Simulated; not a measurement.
# Th2Te2O2, a composed functional: a self-consistent calculation at fixed positions

Program: an electronic-structure code (development build), plane waves with its own PAW datasets. The cell matches entry 4329801 of the Crystallography Open Database, at 1.049 times its volume per atom.

## Input

Lengths are in Å, energies in eV and positions fractional. Keys for the starting density, mixing and convergence are left out.

```yaml
crystal:
  lattice:
    - [4.183654, 0.0, 0.0]
    - [0.0, 4.183654, 0.0]
    - [0.0, 0.0, 7.650235]
  atoms:
    - { symbol: Th, position: [0.25, 0.25, 0.17116] }
    - { symbol: Th, position: [0.75, 0.75, 0.82884] }
    - { symbol: Te, position: [0.25, 0.25, 0.63421] }
    - { symbol: Te, position: [0.75, 0.75, 0.36579] }
    - { symbol: O, position: [0.75, 0.25, 0.0] }
    - { symbol: O, position: [0.25, 0.75, 0.0] }
kpoints:
  mp_grid: { grid: [4, 4, 3], shift: [0.5, 0.5, 0.0] }
magnetization:
  spin_polarized: false
scf:
  occupations: { method: fermi_dirac }
  lower_state_search: "off"
hamiltonian:
  pseudopotentials: { kind: paw }
  xc: { exchange: r2scan, correlation: pbe }
basis:
  ecutwfc: 500
```

## Result

- Free energy: -41623.3444 eV per cell, -6937.2241 eV per atom (its zero depends on the PAW datasets)
- Energy extrapolated to zero smearing: -41623.3443 eV per cell
- Valence electrons: 68
- k-points at the start of the run: 6
- Spin: not polarised

Electrons near each atom are the smooth valence density's integral over a sphere (radii in Å: Th 1.40, Te 1.40, O 0.95). The spheres may overlap, only waves up to 11 Å⁻¹ are summed, and the values aren't ionic charges.

| Atom | Electrons |
|---|---|
| Th 1 | 8.41 |
| Th 2 | 8.41 |
| Te 3 | 14.25 |
| Te 4 | 14.25 |
| O 5 | 5.74 |
| O 6 | 5.74 |

Long-wave Fourier components of the smooth valence density, as its integral over the cell times exp(-iG·r), in electrons:

| h k l | d, Å | Re | Im |
|---|---|---|---|
| 0 0 1 | 7.650 | 1.37 | 0.00 |
| 0 0 2 | 3.825 | 1.25 | 0.00 |
| 0 1 1 | 3.671 | 7.17 | 0.00 |
| 0 1 -1 | 3.671 | -7.17 | 0.00 |
| 1 0 1 | 3.671 | 7.17 | 0.00 |
| 1 0 -1 | 3.671 | -7.17 | 0.00 |
| 1 1 0 | 2.958 | -16.9 | 0.00 |
| 1 -1 0 | 2.958 | 16.9 | 0.00 |
| 0 1 2 | 2.823 | -23.3 | 0.00 |
| 0 1 -2 | 2.823 | 23.3 | 0.00 |
| 1 0 2 | 2.823 | -23.3 | 0.00 |
| 1 0 -2 | 2.823 | 23.3 | 0.00 |
| 1 1 1 | 2.759 | 17.2 | 0.00 |
| 1 1 -1 | 2.759 | 17.2 | 0.00 |

This state isn't known to be the ground state.
